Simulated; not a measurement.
# Ba2CuBrO2, PBE0: a self-consistent calculation at fixed positions

Program: an electronic-structure code (development build), plane waves with its own PAW datasets. The cell is strained, with displaced atoms. It was generated, and needn't be a real material.

## Input

Lengths are in Å, energies in eV and positions fractional. Keys for the starting density, mixing and convergence are left out.

```yaml
crystal:
  lattice:
    - [4.213946, 0.012581, -0.04732]
    - [-2.096077, 3.60278, 0.064495]
    - [-2.211727, 1.304735, 9.59768]
  atoms:
    - { symbol: Ba, position: [0.731992, 0.200293, 0.258512] }
    - { symbol: Ba, position: [0.255958, 0.775626, 0.756677] }
    - { symbol: Cu, position: [0.527279, 0.488873, 0.514889], spin: 1.0 }
    - { symbol: Br, position: [0.95708, 0.960922, 0.989245] }
    - { symbol: O, position: [0.402544, 0.54954, 0.313548] }
    - { symbol: O, position: [0.550381, 0.385356, 0.692079] }
kpoints:
  mp_grid: { grid: [3, 3, 1], shift: [0, 0, 0] }
magnetization:
  spin_polarized: true
scf:
  occupations: { method: fermi_dirac }
hamiltonian:
  pseudopotentials: { kind: paw }
  xc: pbe0
basis:
  ecutwfc: 420
```

## Result

The hybrid ran on the mesh above. Its free energy and density were then corrected to a 5×5×2 mesh, by adding the change that a PBE run showed between the two meshes.

- Free energy: -22457.2826 eV per cell, -3742.8804 eV per atom (its zero depends on the PAW datasets)
- Valence electrons: 58
- k-points at the start of the run: 5
- Spin: collinear, with every site's spin moment under 0.01 μB

Electrons near each atom are the smooth valence density's integral over a sphere (radii in Å: Ba 1.40, Cu 1.40, Br 1.40, O 0.95). The spheres may overlap, only waves up to 11 Å⁻¹ are summed, and the values aren't ionic charges.

| Atom | Electrons |
|---|---|
| Ba 1 | 7.46 |
| Ba 2 | 7.53 |
| Cu 3 | 19.31 |
| Br 4 | 6.16 |
| O 5 | 5.71 |
| O 6 | 5.83 |

Long-wave Fourier components of the smooth valence density, as its integral over the cell times exp(-iG·r), in electrons:

| h k l | d, Å | Re | Im |
|---|---|---|---|
| 0 0 1 | 9.557 | -16.3 | 2.24 |
| 0 0 2 | 4.778 | 1.08 | -0.95 |
| 1 0 0 | 3.616 | -21.4 | 2.32 |
| 1 -1 -1 | 3.614 | -23.0 | 2.54 |
| 0 1 0 | 3.570 | -18.5 | -1.78 |
| 1 0 -1 | 3.543 | 17.7 | -0.01 |
| 0 1 1 | 3.518 | 18.1 | 2.01 |
| 1 -1 0 | 3.492 | 15.5 | -3.58 |
| 1 -1 -2 | 3.278 | 28.1 | -0.79 |
| 1 0 1 | 3.241 | 24.8 | -2.98 |
| 0 1 -1 | 3.194 | 24.2 | 3.66 |
| 0 0 3 | 3.186 | -2.36 | 4.34 |
| 1 0 -2 | 3.090 | -7.96 | 0.86 |
| 0 1 2 | 3.086 | -10.7 | 3.34 |

This state isn't known to be the ground state.
